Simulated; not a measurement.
# WFeBa2O6, PBE: a self-consistent calculation at fixed positions

Program: an electronic-structure code (development build), plane waves with its own PAW datasets. The cell matches entry 1531103 of the Crystallography Open Database, at 0.995 times its volume per atom.

## Input

Lengths are in Å, energies in eV and positions fractional. Keys for the starting density, mixing and convergence are left out.

```yaml
crystal:
  lattice:
    - [-2.867992, 2.867992, 4.049276]
    - [2.867992, -2.867992, 4.049276]
    - [2.867992, 2.867992, -4.049276]
  atoms:
    - { symbol: W, position: [0.0, 0.0, 0.0] }
    - { symbol: Fe, position: [0.5, 0.5, 0.0] }
    - { symbol: Ba, position: [0.75, 0.25, 0.5] }
    - { symbol: Ba, position: [0.25, 0.75, 0.5] }
    - { symbol: O, position: [0.24, 0.238, 0.478] }
    - { symbol: O, position: [0.238, 0.76, 0.998] }
    - { symbol: O, position: [0.76, 0.762, 0.522] }
    - { symbol: O, position: [0.762, 0.24, 0.002] }
    - { symbol: O, position: [0.236, 0.236, 0.0] }
    - { symbol: O, position: [0.764, 0.764, 0.0] }
kpoints:
  mp_grid: { grid: [4, 4, 5], shift: [0.0, 0.0, 0.0] }
magnetization:
  spin_polarized: false
scf:
  occupations: { method: fermi_dirac, width: 0.0736 }
  lower_state_search: "off"
hamiltonian:
  pseudopotentials: { kind: paw }
  xc: pbe
basis:
  ecutwfc: 420
```

## Result

- Free energy: -30176.7219 eV per cell, -3017.6722 eV per atom (its zero depends on the PAW datasets)
- Energy extrapolated to zero smearing: -30176.7128 eV per cell
- Valence electrons: 86
- k-points at the start of the run: 42
- Spin: not polarised

Electrons near each atom are the smooth valence density's integral over a sphere (radii in Å: W 1.40, Fe 1.40, Ba 1.40, O 0.95). The spheres may overlap, only waves up to 11 Å⁻¹ are summed, and the values aren't ionic charges.

| Atom | Electrons |
|---|---|
| W 1 | 13.49 |
| Fe 2 | 15.57 |
| Ba 3 | 7.42 |
| Ba 4 | 7.42 |
| O 5 | 5.72 |
| O 6 | 5.72 |
| O 7 | 5.72 |
| O 8 | 5.72 |
| O 9 | 5.73 |
| O 10 | 5.73 |

Long-wave Fourier components of the smooth valence density, as its integral over the cell times exp(-iG·r), in electrons:

| h k l | d, Å | Re | Im |
|---|---|---|---|
| 0 1 0 | 4.681 | -0.98 | 0.00 |
| 0 1 -1 | 4.681 | -0.98 | 0.00 |
| 1 0 0 | 4.681 | -0.98 | 0.00 |
| 1 0 -1 | 4.681 | -0.98 | 0.00 |
| 0 0 1 | 4.056 | 22.1 | 0.00 |
| 1 -1 0 | 4.056 | 22.1 | 0.00 |
| 1 1 -1 | 4.049 | 22.2 | 0.00 |
| 1 -1 1 | 2.868 | 15.5 | 0.00 |
| 1 -1 -1 | 2.868 | 15.5 | 0.00 |
| 0 2 -1 | 2.866 | 15.6 | 0.00 |
| 1 1 0 | 2.866 | 15.6 | 0.00 |
| 1 1 -2 | 2.866 | 15.6 | 0.00 |
| 2 0 -1 | 2.866 | 15.6 | 0.00 |
| 2 -1 -1 | 2.446 | -4.68 | 0.00 |

This state isn't known to be the ground state.
